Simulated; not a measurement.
# Al11Mn4, a composed functional: a self-consistent calculation at fixed positions

Program: an electronic-structure code (development build), plane waves with its own PAW datasets. The cell is strained, with displaced atoms. It was generated, and needn't be a real material.

## Input

Lengths are in Å, energies in eV and positions fractional. Keys for the starting density, mixing and convergence are left out.

```yaml
crystal:
  lattice:
    - [4.958659, -0.045029, 0.064943]
    - [-2.323983, 8.515967, -0.007473]
    - [-0.828382, -0.165434, 4.797277]
  atoms:
    - { symbol: Al, position: [0.740977, 0.375577, 0.129795] }
    - { symbol: Al, position: [0.277872, 0.643664, 0.826679] }
    - { symbol: Al, position: [0.945454, 0.978318, 0.974184] }
    - { symbol: Al, position: [0.893371, 0.133701, 0.48776] }
    - { symbol: Al, position: [0.12497, 0.875178, 0.520028] }
    - { symbol: Mn, position: [0.859011, 0.422702, 0.757756] }
    - { symbol: Mn, position: [0.094026, 0.601741, 0.294769] }
    - { symbol: Al, position: [0.197785, 0.354428, 0.02635] }
    - { symbol: Al, position: [0.808853, 0.669451, 0.923681] }
    - { symbol: Al, position: [0.554069, 0.135212, 0.867999] }
    - { symbol: Al, position: [0.530663, 0.898082, 0.204825] }
    - { symbol: Mn, position: [0.346822, 0.139395, 0.287499] }
    - { symbol: Mn, position: [0.63434, 0.854619, 0.651883] }
    - { symbol: Al, position: [0.375237, 0.375022, 0.599323] }
    - { symbol: Al, position: [0.660434, 0.614291, 0.377056] }
kpoints:
  mp_grid: { grid: [4, 2, 4], shift: [0.0, 0.0, 0.5] }
magnetization:
  spin_polarized: false
scf:
  occupations: { method: fermi_dirac }
  lower_state_search: "off"
hamiltonian:
  pseudopotentials: { kind: paw }
  xc: { exchange: r2scan, correlation: pbe }
basis:
  ecutwfc: 500
```

## Result

- Free energy: -21554.7736 eV per cell, -1436.9849 eV per atom (its zero depends on the PAW datasets)
- Energy extrapolated to zero smearing: -21554.6727 eV per cell
- Valence electrons: 93
- k-points at the start of the run: 16
- Spin: not polarised

Electrons near each atom are the smooth valence density's integral over a sphere (radii in Å: Al 1.40, Mn 1.40). The spheres may overlap, only waves up to 11 Å⁻¹ are summed, and the values aren't ionic charges.

| Atom | Electrons |
|---|---|
| Al 1 | 3.19 |
| Al 2 | 2.58 |
| Al 3 | 2.76 |
| Al 4 | 2.25 |
| Al 5 | 2.32 |
| Mn 6 | 15.32 |
| Mn 7 | 14.97 |
| Al 8 | 2.73 |
| Al 9 | 2.85 |
| Al 10 | 2.39 |
| Al 11 | 2.55 |
| Mn 12 | 14.91 |
| Mn 13 | 15.31 |
| Al 14 | 2.53 |
| Al 15 | 2.64 |

Long-wave Fourier components of the smooth valence density, as its integral over the cell times exp(-iG·r), in electrons:

| h k l | d, Å | Re | Im |
|---|---|---|---|
| 0 1 0 | 8.490 | -6.39 | 2.34 |
| 0 0 1 | 4.808 | -11.0 | -0.99 |
| 1 0 0 | 4.711 | 2.56 | 3.41 |
| 1 -1 0 | 4.701 | -16.7 | -5.12 |
| 0 2 0 | 4.245 | 5.37 | -1.25 |
| 0 1 -1 | 4.245 | -0.29 | -3.00 |
| 0 1 1 | 4.126 | -8.81 | -9.25 |
| 1 1 0 | 3.711 | -28.8 | -1.50 |
| 1 -2 0 | 3.696 | 39.8 | 7.24 |
| 1 0 -1 | 3.671 | 33.7 | 1.67 |
| 1 -1 -1 | 3.627 | 15.6 | -3.31 |
| 0 2 -1 | 3.236 | 38.5 | -2.42 |
| 1 1 -1 | 3.160 | -9.87 | -5.69 |
| 1 -1 1 | 3.147 | -15.3 | -4.33 |

This state isn't known to be the ground state.
